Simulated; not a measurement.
# Br10Re4, PBE: a self-consistent calculation at fixed positions

Program: an electronic-structure code (development build), plane waves with its own PAW datasets. The cell is a slab in vacuum. It was generated, and needn't be a real material.

## Input

Lengths are in Å, energies in eV and positions fractional. Keys for the starting density, mixing and convergence are left out.

```yaml
crystal:
  lattice:
    - [7.289464, 0.0, 0.0]
    - [-0.093769, -13.5514, 0.0]
    - [0.0, 0.0, 20.33453312]
  atoms:
    - { symbol: Br, position: [0.347284, 0.908168, 0.43991385] }
    - { symbol: Br, position: [0.662961, 0.155793, 0.49350853] }
    - { symbol: Br, position: [0.851858, 0.949229, 0.43352946] }
    - { symbol: Br, position: [0.165273, 0.119701, 0.50459254] }
    - { symbol: Re, position: [0.926086, 0.245859, 0.5824166] }
    - { symbol: Re, position: [0.078097, 0.909664, 0.55241249] }
    - { symbol: Re, position: [0.4336, 0.701174, 0.48720645] }
    - { symbol: Re, position: [0.580958, 0.365602, 0.44946459] }
    - { symbol: Br, position: [0.341507, 0.341251, 0.56425112] }
    - { symbol: Br, position: [0.693435, 0.805788, 0.56483894] }
    - { symbol: Br, position: [0.038141, 0.711248, 0.47858369] }
    - { symbol: Br, position: [0.968481, 0.345994, 0.45090827] }
    - { symbol: Br, position: [0.688403, 0.547115, 0.52103609] }
    - { symbol: Br, position: [0.310751, 0.515231, 0.4175834] }
kpoints:
  mp_grid: { grid: [3, 2, 1], shift: [0.5, 0.0, 0.0] }
magnetization:
  spin_polarized: false
scf:
  occupations: { method: fermi_dirac }
hamiltonian:
  pseudopotentials: { kind: paw }
  xc: pbe
basis:
  ecutwfc: 420
efield:
  axis: 3
  dipole_correction: true
  amplitude: -0.085
```

## Result

- Free energy: -71281.1319 eV per cell, -5091.5094 eV per atom (its zero depends on the PAW datasets)
- Energy extrapolated to zero smearing: -71280.4982 eV per cell
- Valence electrons: 130
- k-points at the start of the run: 4
- Spin: not polarised

Electrons near each atom are the smooth valence density's integral over a sphere (radii in Å: Br 1.40, Re 1.40). The spheres may overlap, only waves up to 11 Å⁻¹ are summed, and the values aren't ionic charges.

| Atom | Electrons |
|---|---|
| Br 1 | 5.86 |
| Br 2 | 5.87 |
| Br 3 | 5.87 |
| Br 4 | 5.86 |
| Re 5 | 12.92 |
| Re 6 | 12.87 |
| Re 7 | 12.86 |
| Re 8 | 12.88 |
| Br 9 | 5.91 |
| Br 10 | 5.92 |
| Br 11 | 5.88 |
| Br 12 | 5.89 |
| Br 13 | 5.89 |
| Br 14 | 5.90 |

Long-wave Fourier components of the smooth valence density, as its integral over the cell times exp(-iG·r), in electrons:

| h k l | d, Å | Re | Im |
|---|---|---|---|
| 0 0 1 | 20.334 | -121 | 0.77 |
| 0 1 0 | 13.551 | -0.61 | -3.74 |
| 0 1 1 | 11.277 | 3.93 | 8.08 |
| 0 1 -1 | 11.277 | -2.91 | -3.69 |
| 0 0 2 | 10.167 | 95.6 | -0.79 |
| 0 1 2 | 8.133 | -5.47 | -8.62 |
| 0 1 -2 | 8.133 | 4.79 | 12.3 |
| 1 0 0 | 7.289 | 1.75 | 0.96 |
| 1 0 1 | 6.862 | -2.89 | 9.20 |
| 1 0 -1 | 6.862 | 1.76 | -10.7 |
| 0 0 3 | 6.778 | -62.3 | -0.31 |
| 0 2 0 | 6.776 | -17.8 | 21.5 |
| 1 -1 0 | 6.438 | 10.1 | 4.33 |
| 0 2 1 | 6.428 | 17.6 | -28.1 |

This state isn't known to be the ground state.
